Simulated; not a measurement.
# Cu3O7SmK2, PBE: a self-consistent calculation at fixed positions

Program: an electronic-structure code (development build), plane waves with its own PAW datasets. The cell is a known structure type with other elements put in, then strained and with its atoms displaced. It was generated, and needn't be a real material.

## Input

Lengths are in Å, energies in eV and positions fractional. Keys for the starting density, mixing and convergence are left out.

```yaml
crystal:
  lattice:
    - [3.834616, -0.115035, -0.007488]
    - [-0.116709, 3.987563, 0.036953]
    - [-0.022823, 0.111011, 12.075939]
  atoms:
    - { symbol: Cu, position: [0.999709, 0.005945, 0.998612] }
    - { symbol: O, position: [0.012858, 0.482442, 0.993771] }
    - { symbol: Sm, position: [0.504946, 0.507584, 0.494874] }
    - { symbol: O, position: [0.497984, 0.986534, 0.362321] }
    - { symbol: O, position: [0.497354, 0.988819, 0.636006] }
    - { symbol: O, position: [0.011468, 0.488605, 0.356857] }
    - { symbol: O, position: [0.019209, 0.48797, 0.644474] }
    - { symbol: Cu, position: [0.012792, 0.972697, 0.348911] }
    - { symbol: Cu, position: [0.009694, 0.003746, 0.65676] }
    - { symbol: O, position: [0.000145, 0.015092, 0.164905] }
    - { symbol: O, position: [0.020901, 0.006211, 0.839026] }
    - { symbol: K, position: [0.474633, 0.507278, 0.180734] }
    - { symbol: K, position: [0.514799, 0.496396, 0.826116] }
kpoints:
  mp_grid: { grid: [5, 5, 2], shift: [0.0, 0.0, 0.0] }
magnetization:
  spin_polarized: false
scf:
  occupations: { method: fermi_dirac }
  lower_state_search: "off"
hamiltonian:
  pseudopotentials: { kind: paw }
  xc: pbe
basis:
  ecutwfc: 420
```

## Result

- Free energy: -35159.9190 eV per cell, -2704.6092 eV per atom (its zero depends on the PAW datasets)
- Energy extrapolated to zero smearing: -35159.4201 eV per cell
- Valence electrons: 133
- k-points at the start of the run: 26
- Spin: not polarised

Electrons near each atom are the smooth valence density's integral over a sphere (radii in Å: Cu 1.40, O 0.95, Sm 1.40, K 1.40). The spheres may overlap, only waves up to 11 Å⁻¹ are summed, and the values aren't ionic charges.

| Atom | Electrons |
|---|---|
| Cu 1 | 18.77 |
| O 2 | 5.47 |
| Sm 3 | 13.53 |
| O 4 | 5.61 |
| O 5 | 5.58 |
| O 6 | 5.58 |
| O 7 | 5.55 |
| Cu 8 | 19.04 |
| Cu 9 | 18.97 |
| O 10 | 5.45 |
| O 11 | 5.47 |
| K 12 | 7.88 |
| K 13 | 7.88 |

Long-wave Fourier components of the smooth valence density, as its integral over the cell times exp(-iG·r), in electrons:

| h k l | d, Å | Re | Im |
|---|---|---|---|
| 0 0 1 | 12.074 | -13.0 | 0.03 |
| 0 0 2 | 6.037 | 5.00 | 2.56 |
| 0 0 3 | 4.025 | 36.7 | -0.49 |
| 0 1 0 | 3.982 | 29.3 | 1.19 |
| 1 0 0 | 3.830 | 39.6 | -4.47 |
| 0 1 1 | 3.802 | 5.67 | -2.59 |
| 0 1 -1 | 3.761 | 0.16 | -4.11 |
| 1 0 -1 | 3.654 | 14.2 | -0.22 |
| 1 0 1 | 3.647 | 12.6 | 1.74 |
| 0 1 2 | 3.352 | -9.30 | -1.81 |
| 0 1 -2 | 3.296 | -3.68 | -0.31 |
| 1 0 -2 | 3.238 | 1.70 | 1.24 |
| 1 0 2 | 3.229 | 0.81 | 1.62 |
| 0 0 4 | 3.019 | -18.6 | 4.29 |

This state isn't known to be the ground state.
